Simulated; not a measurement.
# I2O2Br2, a composed functional: a self-consistent calculation at fixed positions

Program: an electronic-structure code (development build), plane waves with its own PAW datasets. The cell is strained, with displaced atoms. It was generated, and needn't be a real material.

## Input

Lengths are in Å, energies in eV and positions fractional. Keys for the starting density, mixing and convergence are left out.

```yaml
crystal:
  lattice:
    - [3.947124, -0.1073, -0.015997]
    - [-0.095693, 3.489226, -0.042633]
    - [-0.03417, -0.102113, 8.629779]
  atoms:
    - { symbol: I, position: [0.056935, 0.510647, 0.099601] }
    - { symbol: I, position: [0.486434, 0.010214, 0.884702] }
    - { symbol: O, position: [0.031365, 0.023926, 0.990961] }
    - { symbol: O, position: [0.530548, 0.47698, 0.026367] }
    - { symbol: Br, position: [0.023505, 0.005952, 0.329105] }
    - { symbol: Br, position: [0.462657, 0.48474, 0.666705] }
kpoints:
  mp_grid: { grid: [3, 4, 1], shift: [0, 0, 0] }
magnetization:
  spin_polarized: false
scf:
  occupations: { method: fermi_dirac, width: 0.0288 }
hamiltonian:
  pseudopotentials: { kind: paw }
  xc: { exchange: pbe, correlation: pbe, exx: { coeff: 0.4, omega: 0.27 } }
basis:
  ecutwfc: 420
```

## Result

The hybrid ran on the mesh above. Its free energy and density were then corrected to a 5×5×2 mesh, by adding the change that a PBE run showed between the two meshes.

- Free energy: -21731.3098 eV per cell, -3621.8850 eV per atom (its zero depends on the PAW datasets)
- Valence electrons: 60
- k-points at the start of the run: 7
- Spin: not polarised

Electrons near each atom are the smooth valence density's integral over a sphere (radii in Å: I 1.40, O 0.95, Br 1.40). The spheres may overlap, only waves up to 11 Å⁻¹ are summed, and the values aren't ionic charges.

| Atom | Electrons |
|---|---|
| I 1 | 15.68 |
| I 2 | 15.47 |
| O 3 | 5.98 |
| O 4 | 5.89 |
| Br 5 | 6.21 |
| Br 6 | 6.20 |

Long-wave Fourier components of the smooth valence density, as its integral over the cell times exp(-iG·r), in electrons:

| h k l | d, Å | Re | Im |
|---|---|---|---|
| 0 0 1 | 8.628 | 29.6 | 0.49 |
| 0 0 2 | 4.314 | 10.6 | -0.49 |
| 1 0 0 | 3.943 | -0.52 | -6.82 |
| 1 0 -1 | 3.598 | 1.46 | 15.9 |
| 1 0 1 | 3.574 | -0.95 | -22.3 |
| 0 1 0 | 3.485 | 0.12 | -1.83 |
| 0 1 -1 | 3.259 | -1.42 | -9.62 |
| 0 1 1 | 3.204 | 0.45 | 7.52 |
| 1 0 -2 | 2.923 | 3.98 | 11.4 |
| 1 0 2 | 2.897 | -0.45 | -12.5 |
| 0 0 3 | 2.876 | 4.92 | -2.26 |
| 0 1 -2 | 2.744 | -2.58 | -24.6 |
| 1 -1 0 | 2.685 | -5.30 | -0.22 |
| 0 1 2 | 2.679 | -0.79 | 22.3 |

This state isn't known to be the ground state.
